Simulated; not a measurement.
# K2F4Ti, PBEsol with spin-orbit coupling: a self-consistent calculation at fixed positions

Program: an electronic-structure code (development build), plane waves with its own PAW datasets. The cell is a known structure type with other elements put in, at an estimated volume. It was generated, and needn't be a real material.

## Input

Lengths are in Å, energies in eV and positions fractional. Keys for the starting density, mixing and convergence are left out.

```yaml
crystal:
  lattice:
    - [0.0, 4.057543, 0.0]
    - [4.057543, 0.0, 0.0]
    - [2.028772, 2.028772, -6.553762]
  atoms:
    - { symbol: K, position: [0.3538, 0.3538, 0.2924] }
    - { symbol: K, position: [0.6462, 0.6462, 0.7076] }
    - { symbol: F, position: [0.0, 0.5, 0.0] }
    - { symbol: F, position: [0.5, 0.0, 0.0] }
    - { symbol: Ti, position: [0.0, 0.0, 0.0], spin: 1, spin_axis: [0.44589, 0.73432, 0.51181] }
    - { symbol: F, position: [0.1546, 0.1546, 0.6908] }
    - { symbol: F, position: [0.8454, 0.8454, 0.3092] }
kpoints:
  mp_grid: { grid: [5, 5, 3], shift: [0.5, 0.5, 0.5] }
magnetization:
  noncollinear: true
  spin_orbit: true
scf:
  occupations: { method: fermi_dirac }
hamiltonian:
  pseudopotentials: { kind: paw_fr }
  xc: pbesol
total_charge: -1
basis:
  ecutwfc: 420
```

## Result

- Free energy: -8706.0366 eV per cell, -1243.7195 eV per atom (its zero depends on the PAW datasets)
- Energy extrapolated to zero smearing: -8705.9813 eV per cell
- Valence electrons: 59
- k-points at the start of the run: 38
- Spin: spinor wavefunctions
- Total spin moment of the cell: about (1.1, 1.8, 1.3) μB

Electrons near each atom are the smooth valence density's integral over a sphere (radii in Å: K 1.40, F 0.96, Ti 1.40). The spheres may overlap, only waves up to 11 Å⁻¹ are summed, and the values aren't ionic charges. The spin moments are the program's own, under a smooth weight round each atom that overlaps its neighbours', so an atom can show some of a neighbour's spin and they needn't add up to the total.

| Atom | Electrons | Spin moment (x, y, z), μB |
|---|---|---|
| K 1 | 7.92 | 0.01, 0.02, 0.02 |
| K 2 | 7.92 | 0.01, 0.02, 0.02 |
| F 3 | 6.77 | 0.10, 0.16, 0.11 |
| F 4 | 6.77 | 0.10, 0.16, 0.11 |
| Ti 5 | 11.77 | 0.72, 1.19, 0.83 |
| F 6 | 6.72 | 0.06, 0.09, 0.06 |
| F 7 | 6.72 | 0.06, 0.09, 0.06 |

Long-wave Fourier components of the smooth valence density, as its integral over the cell times exp(-iG·r), in electrons:

| h k l | d, Å | Re | Im |
|---|---|---|---|
| 0 0 1 | 6.554 | 15.0 | 0.00 |
| 0 1 1 | 3.876 | 8.28 | 0.00 |
| 1 0 1 | 3.876 | 8.28 | 0.00 |
| 0 1 0 | 3.876 | 8.28 | 0.00 |
| 1 0 0 | 3.876 | 8.28 | 0.00 |
| 0 0 2 | 3.277 | 1.58 | 0.00 |
| 0 1 2 | 2.973 | 5.98 | 0.00 |
| 1 0 2 | 2.973 | 5.98 | 0.00 |
| 0 1 -1 | 2.973 | 5.98 | 0.00 |
| 1 0 -1 | 2.973 | 5.98 | 0.00 |
| 1 -1 0 | 2.869 | 16.9 | 0.00 |
| 1 1 1 | 2.869 | 16.9 | 0.00 |
| 1 1 2 | 2.628 | -9.42 | 0.00 |
| 1 -1 1 | 2.628 | -9.42 | 0.00 |

This state isn't known to be the ground state.
